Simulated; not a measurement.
# Au2P2Eu2, PBE: a self-consistent calculation at fixed positions

Program: an electronic-structure code (development build), plane waves with its own PAW datasets. The cell is a known structure type with other elements put in, then strained and with its atoms displaced. It was generated, and needn't be a real material.

## Input

Lengths are in Å, energies in eV and positions fractional. Keys for the starting density, mixing and convergence are left out.

```yaml
crystal:
  lattice:
    - [2.109428, 3.760694, 0.030726]
    - [-2.179147, 3.800946, -0.042551]
    - [0.134332, -0.012515, 8.180483]
  atoms:
    - { symbol: Au, position: [0.335926, 0.332065, 0.75254] }
    - { symbol: Au, position: [0.681531, 0.652136, 0.246404] }
    - { symbol: P, position: [0.336494, 0.334319, 0.252575] }
    - { symbol: P, position: [0.679007, 0.663569, 0.753632] }
    - { symbol: Eu, position: [0.99838, 0.989527, 0.997319] }
    - { symbol: Eu, position: [0.003996, 0.998705, 0.503063] }
kpoints:
  mp_grid: { grid: [5, 5, 3], shift: [0.0, 0.5, 0.0] }
magnetization:
  spin_polarized: false
scf:
  occupations: { method: fermi_dirac }
  lower_state_search: "off"
hamiltonian:
  pseudopotentials: { kind: paw }
  xc: pbe
basis:
  ecutwfc: 420
```

## Result

- Free energy: -45335.2998 eV per cell, -7555.8833 eV per atom (its zero depends on the PAW datasets)
- Energy extrapolated to zero smearing: -45334.4205 eV per cell
- Valence electrons: 82
- k-points at the start of the run: 38
- Spin: not polarised

Electrons near each atom are the smooth valence density's integral over a sphere (radii in Å: Au 1.40, P 1.39, Eu 1.40). The spheres may overlap, only waves up to 11 Å⁻¹ are summed, and the values aren't ionic charges.

| Atom | Electrons |
|---|---|
| Au 1 | 18.02 |
| Au 2 | 18.01 |
| P 3 | 4.61 |
| P 4 | 4.63 |
| Eu 5 | 14.72 |
| Eu 6 | 14.71 |

Long-wave Fourier components of the smooth valence density, as its integral over the cell times exp(-iG·r), in electrons:

| h k l | d, Å | Re | Im |
|---|---|---|---|
| 0 0 1 | 8.177 | 0.72 | 0.56 |
| 0 0 2 | 4.088 | -10.5 | -0.02 |
| 1 1 0 | 3.780 | 6.39 | 0.87 |
| 0 1 0 | 3.759 | 5.35 | 0.10 |
| 1 0 0 | 3.699 | 7.41 | 0.66 |
| 0 1 -1 | 3.456 | -18.3 | -0.69 |
| 1 1 -1 | 3.435 | 18.3 | 0.51 |
| 1 1 1 | 3.428 | -18.9 | 1.19 |
| 1 0 1 | 3.406 | 18.6 | -0.12 |
| 0 1 1 | 3.376 | 17.5 | 2.19 |
| 1 0 -1 | 3.336 | -18.9 | 1.21 |
| 0 1 -2 | 2.810 | 30.7 | 1.26 |
| 1 0 2 | 2.782 | 30.1 | -0.83 |
| 1 1 -2 | 2.779 | 30.9 | 0.44 |

This state isn't known to be the ground state.
